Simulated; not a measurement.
# Fe2Ni2, a composed functional: a self-consistent calculation at fixed positions

Program: an electronic-structure code (development build), plane waves with its own PAW datasets. The cell is a slab in vacuum. It was generated, and needn't be a real material.

## Input

Lengths are in Å, energies in eV and positions fractional. Keys for the starting density, mixing and convergence are left out.

```yaml
crystal:
  lattice:
    - [2.460112, 0.0, 0.0]
    - [0.030979, -2.492148, 0.0]
    - [0.0, 0.0, 18.585235]
  atoms:
    - { symbol: Fe, position: [0.013775, 0.995248, 0.049512] }
    - { symbol: Fe, position: [0.924441, 0.009416, 0.227414] }
    - { symbol: Ni, position: [0.564908, 0.444467, 0.132935] }
    - { symbol: Ni, position: [0.494481, 0.568915, 0.320262] }
kpoints:
  mp_grid: { grid: [7, 7, 1], shift: [0.0, 0.5, 0.0] }
magnetization:
  spin_polarized: false
scf:
  occupations: { method: gaussian, width: 0.0363 }
  lower_state_search: "off"
hamiltonian:
  pseudopotentials: { kind: paw }
  xc:
    exchange: { pbe: { weight: 1.0, kappa: 0.581, mu: 0.1344 } }
    correlation: lda
basis:
  ecutwfc: 420
```

## Result

- Free energy: -20613.6161 eV per cell, -5153.4040 eV per atom (its zero depends on the PAW datasets)
- Energy extrapolated to zero smearing: -20613.6129 eV per cell
- Valence electrons: 68
- k-points at the start of the run: 25
- Spin: not polarised

Electrons near each atom are the smooth valence density's integral over a sphere (radii in Å: Fe 1.40, Ni 1.38). The spheres may overlap, only waves up to 11 Å⁻¹ are summed, and the values aren't ionic charges.

| Atom | Electrons |
|---|---|
| Fe 1 | 15.95 |
| Fe 2 | 16.16 |
| Ni 3 | 18.36 |
| Ni 4 | 17.70 |

Long-wave Fourier components of the smooth valence density, as its integral over the cell times exp(-iG·r), in electrons:

| h k l | d, Å | Re | Im |
|---|---|---|---|
| 0 0 1 | 18.585 | 21.7 | -49.9 |
| 0 0 2 | 9.293 | -15.1 | -17.1 |
| 0 0 3 | 6.195 | 5.39 | -4.26 |
| 0 0 4 | 4.646 | -2.62 | -18.0 |
| 0 0 5 | 3.717 | -11.2 | -0.82 |
| 0 0 6 | 3.098 | 5.04 | -0.11 |
| 0 0 7 | 2.655 | -2.75 | -10.3 |
| 0 1 0 | 2.492 | -2.45 | 0.64 |
| 0 1 1 | 2.470 | 9.00 | 0.67 |
| 0 1 -1 | 2.470 | 6.93 | -10.3 |
| 1 0 0 | 2.460 | -4.46 | 8.18 |
| 1 0 1 | 2.439 | 15.8 | 10.6 |
| 1 0 -1 | 2.439 | 0.89 | -4.11 |
| 0 1 2 | 2.407 | -1.40 | -7.71 |

This state isn't known to be the ground state.
